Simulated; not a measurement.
# Rb4O8Co2Ru2, a composed functional: a self-consistent calculation at fixed positions

Program: an electronic-structure code (development build), plane waves with its own PAW datasets. The cell is a known structure type with other elements put in, at an estimated volume. It was generated, and needn't be a real material.

## Input

Lengths are in Å, energies in eV and positions fractional. Keys for the starting density, mixing and convergence are left out.

```yaml
crystal:
  lattice:
    - [5.898276, 0.0, 0.0]
    - [-0.00113, 7.946446, 0.0]
    - [0.0, 0.0, 6.206205]
  atoms:
    - { symbol: Rb, position: [0.4842, 0.2504, 0.3212] }
    - { symbol: Rb, position: [0.9842, 0.7504, 0.6788] }
    - { symbol: O, position: [0.9246, 0.2229, 0.3818] }
    - { symbol: O, position: [0.4246, 0.7229, 0.6182] }
    - { symbol: O, position: [0.4215, 0.5471, 0.1547] }
    - { symbol: O, position: [0.9215, 0.0471, 0.8453] }
    - { symbol: O, position: [0.3664, 0.9518, 0.2047] }
    - { symbol: O, position: [0.8664, 0.4518, 0.7953] }
    - { symbol: Rb, position: [0.9967, 0.4862, 0.1804] }
    - { symbol: Rb, position: [0.4967, 0.9862, 0.8196] }
    - { symbol: Co, position: [0.0, 0.0, 0.1855] }
    - { symbol: Co, position: [0.5, 0.5, 0.8145] }
    - { symbol: O, position: [0.8346, 0.7733, 0.2925] }
    - { symbol: O, position: [0.3346, 0.2733, 0.7075] }
    - { symbol: Ru, position: [0.0061, 0.2451, 0.6845] }
    - { symbol: Ru, position: [0.5061, 0.7451, 0.3155] }
kpoints:
  mp_grid: { grid: [3, 3, 3], shift: [0.0, 0.5, 0.0] }
magnetization:
  spin_polarized: false
scf:
  occupations: { method: fermi_dirac, width: 0.1483 }
  lower_state_search: "off"
hamiltonian:
  pseudopotentials: { kind: paw }
  xc: { exchange: r2scan, correlation: pbesol }
basis:
  ecutwfc: 500
```

## Result

- Free energy: -39757.0899 eV per cell, -2484.8181 eV per atom (its zero depends on the PAW datasets)
- Energy extrapolated to zero smearing: -39756.5889 eV per cell
- Valence electrons: 150
- k-points at the start of the run: 10
- Spin: not polarised

Electrons near each atom are the smooth valence density's integral over a sphere (radii in Å: Rb 1.40, O 0.95, Co 1.39, Ru 1.40). The spheres may overlap, only waves up to 11 Å⁻¹ are summed, and the values aren't ionic charges.

| Atom | Electrons |
|---|---|
| Rb 1 | 7.57 |
| Rb 2 | 7.57 |
| O 3 | 5.64 |
| O 4 | 5.64 |
| O 5 | 5.64 |
| O 6 | 5.64 |
| O 7 | 5.62 |
| O 8 | 5.62 |
| Rb 9 | 7.61 |
| Rb 10 | 7.61 |
| Co 11 | 16.05 |
| Co 12 | 16.05 |
| O 13 | 5.63 |
| O 14 | 5.63 |
| Ru 15 | 15.40 |
| Ru 16 | 15.40 |

Long-wave Fourier components of the smooth valence density, as its integral over the cell times exp(-iG·r), in electrons:

| h k l | d, Å | Re | Im |
|---|---|---|---|
| 0 0 1 | 6.206 | -0.69 | 0.00 |
| 0 1 1 | 4.891 | 19.6 | -19.1 |
| 0 1 -1 | 4.891 | -19.6 | 19.1 |
| 1 -1 0 | 4.737 | 25.0 | 21.7 |
| 1 1 0 | 4.736 | 19.6 | -23.6 |
| 1 0 1 | 4.275 | 0.36 | -1.54 |
| 1 0 -1 | 4.275 | -0.36 | 1.54 |
| 0 2 0 | 3.973 | 2.31 | 0.22 |
| 1 -1 1 | 3.765 | 6.49 | -7.58 |
| 1 -1 -1 | 3.765 | 6.49 | -7.58 |
| 1 1 1 | 3.765 | 8.87 | 6.64 |
| 1 1 -1 | 3.765 | 8.87 | 6.64 |
| 0 2 1 | 3.346 | 42.7 | 1.32 |
| 0 2 -1 | 3.346 | 42.7 | 1.32 |

This state isn't known to be the ground state.
